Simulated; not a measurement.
# Rh2O4, PBEsol +U: a self-consistent calculation at fixed positions

Program: an electronic-structure code (development build), plane waves with its own PAW datasets. The cell is a known structure type with other elements put in, at an estimated volume. It was generated, and needn't be a real material.

## Input

Lengths are in Å, energies in eV and positions fractional. Keys for the starting density, mixing and convergence are left out.

```yaml
crystal:
  lattice:
    - [4.6802766, 0.0, 0.0]
    - [0.0, 4.6802766, 0.0]
    - [0.0, 0.0, 3.07658767]
  atoms:
    - { symbol: Rh, position: [0.0, 0.0, 0.0], spin: 5.0 }
    - { symbol: Rh, position: [0.5, 0.5, 0.5], spin: -5.0 }
    - { symbol: O, position: [0.304, 0.304, 0.0] }
    - { symbol: O, position: [0.696, 0.696, 0.0] }
    - { symbol: O, position: [0.804, 0.196, 0.5] }
    - { symbol: O, position: [0.196, 0.804, 0.5] }
kpoints:
  mp_grid: { grid: [4, 4, 6], shift: [0.0, 0.0, 0.5] }
magnetization:
  spin_polarized: true
scf:
  occupations: { method: gaussian, width: 0.0126 }
hamiltonian:
  pseudopotentials: { kind: paw }
  xc: pbesol
  hubbard:
    projectors: all-electron-ortho-atomic
    sites: [{ species: Rh, l: d, u_eff: 1.56 }]
basis:
  ecutwfc: 420
```

## Result

- Free energy: -14913.2111 eV per cell, -2485.5352 eV per atom (its zero depends on the PAW datasets)
- Energy extrapolated to zero smearing: -14913.2110 eV per cell
- Valence electrons: 58
- k-points at the start of the run: 21
- Spin: collinear
- Total spin moment of the cell: about 0.0 μB

Electrons near each atom are the smooth valence density's integral over a sphere (radii in Å: Rh 1.40, O 0.95). The spheres may overlap, only waves up to 11 Å⁻¹ are summed, and the values aren't ionic charges. The spin moments are the program's own, from other spheres that don't overlap.

| Atom | Electrons | Spin moment, μB |
|---|---|---|
| Rh 1 | 16.66 | 0.06 |
| Rh 2 | 16.66 | -0.06 |
| O 3 | 5.61 | -0.02 |
| O 4 | 5.61 | -0.02 |
| O 5 | 5.61 | 0.02 |
| O 6 | 5.61 | 0.02 |

Long-wave Fourier components of the smooth valence density, as its integral over the cell times exp(-iG·r), in electrons:

| h k l | d, Å | Re | Im |
|---|---|---|---|
| 1 1 0 | 3.309 | 24.5 | 0.00 |
| 1 -1 0 | 3.309 | 24.5 | 0.00 |
| 0 1 1 | 2.571 | 13.0 | 0.00 |
| 0 1 -1 | 2.571 | 13.0 | 0.00 |
| 1 0 1 | 2.571 | 13.0 | 0.00 |
| 1 0 -1 | 2.571 | 13.0 | 0.00 |
| 0 2 0 | 2.340 | 5.45 | 0.00 |
| 2 0 0 | 2.340 | 5.45 | 0.00 |
| 1 1 1 | 2.253 | -12.1 | 0.00 |
| 1 1 -1 | 2.253 | -12.1 | 0.00 |
| 1 -1 1 | 2.253 | 12.1 | 0.00 |
| 1 -1 -1 | 2.253 | 12.1 | 0.00 |
| 1 2 0 | 2.093 | 7.47 | 0.00 |
| 1 -2 0 | 2.093 | -7.47 | 0.00 |

This state isn't known to be the ground state.
